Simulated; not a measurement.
# N8Be4Si4, r2SCAN: a self-consistent calculation at fixed positions

Program: an electronic-structure code (development build), plane waves with its own PAW datasets. The cell is strained, with displaced atoms. It was generated, and needn't be a real material.

## Input

Lengths are in Å, energies in eV and positions fractional. Keys for the starting density, mixing and convergence are left out.

```yaml
crystal:
  lattice:
    - [5.003752, 0.020817, 0.060698]
    - [0.024037, 5.619694, 0.036123]
    - [0.057002, 0.029379, 4.607145]
  atoms:
    - { symbol: "N", position: [0.096312, 0.136304, 0.372029] }
    - { symbol: "N", position: [0.925001, 0.875199, 0.894066] }
    - { symbol: "N", position: [0.413449, 0.627756, 0.876572] }
    - { symbol: "N", position: [0.586746, 0.349803, 0.386547] }
    - { symbol: Be, position: [0.084223, 0.613136, 0.98466] }
    - { symbol: Be, position: [0.936318, 0.36512, 0.51368] }
    - { symbol: Be, position: [0.419379, 0.133067, 0.510167] }
    - { symbol: Be, position: [0.58261, 0.893678, 0.989569] }
    - { symbol: "N", position: [0.070549, 0.618757, 0.388914] }
    - { symbol: "N", position: [0.904848, 0.355958, 0.907725] }
    - { symbol: "N", position: [0.422855, 0.135875, 0.882932] }
    - { symbol: "N", position: [0.57949, 0.883252, 0.385078] }
    - { symbol: Si, position: [0.069178, 0.136459, 0.986197] }
    - { symbol: Si, position: [0.918136, 0.86728, 0.516242] }
    - { symbol: Si, position: [0.425215, 0.631811, 0.498576] }
    - { symbol: Si, position: [0.587494, 0.384389, 0.998457] }
kpoints:
  mp_grid: { grid: [4, 3, 4], shift: [0.5, 0.5, 0.5] }
magnetization:
  spin_polarized: false
scf:
  occupations: { method: fermi_dirac }
  lower_state_search: "off"
hamiltonian:
  pseudopotentials: { kind: paw }
  xc: r2scan
basis:
  ecutwfc: 500
```

## Result

- Free energy: -6027.7582 eV per cell, -376.7349 eV per atom (its zero depends on the PAW datasets)
- Energy extrapolated to zero smearing: -6027.7582 eV per cell
- Valence electrons: 64
- k-points at the start of the run: 24
- Spin: not polarised

Electrons near each atom are the smooth valence density's integral over a sphere (radii in Å: N 1.02, Be 1.31, Si 1.40). The spheres may overlap, only waves up to 11 Å⁻¹ are summed, and the values aren't ionic charges.

| Atom | Electrons |
|---|---|
| N 1 | 5.29 |
| N 2 | 5.39 |
| N 3 | 5.38 |
| N 4 | 5.29 |
| Be 5 | 3.39 |
| Be 6 | 3.63 |
| Be 7 | 4.11 |
| Be 8 | 3.43 |
| N 9 | 5.31 |
| N 10 | 5.61 |
| N 11 | 5.38 |
| N 12 | 5.33 |
| Si 13 | 6.30 |
| Si 14 | 5.44 |
| Si 15 | 5.41 |
| Si 16 | 6.05 |

Long-wave Fourier components of the smooth valence density, as the integral over the cell of the density times exp(-iG·r), in electrons:

| h k l | d, Å | Re | Im |
|---|---|---|---|
| 0 1 0 | 5.619 | 0.45 | -1.77 |
| 1 0 0 | 5.003 | -0.05 | 0.32 |
| 0 0 1 | 4.606 | 0.42 | 0.06 |
| 1 1 0 | 3.752 | 1.44 | 0.47 |
| 1 -1 0 | 3.721 | 0.66 | -0.16 |
| 0 1 1 | 3.584 | -0.78 | -2.23 |
| 0 1 -1 | 3.540 | 0.79 | -2.06 |
| 1 0 1 | 3.430 | 0.94 | -0.16 |
| 1 0 -1 | 3.348 | 0.52 | 1.14 |
| 1 1 1 | 2.948 | 1.10 | 0.33 |
| 1 -1 1 | 2.909 | 0.27 | 0.47 |
| 1 -1 -1 | 2.881 | 0.68 | -0.60 |
| 1 1 -1 | 2.871 | 2.10 | -2.38 |
| 0 2 0 | 2.810 | -2.48 | -0.17 |

This state isn't known to be the ground state.
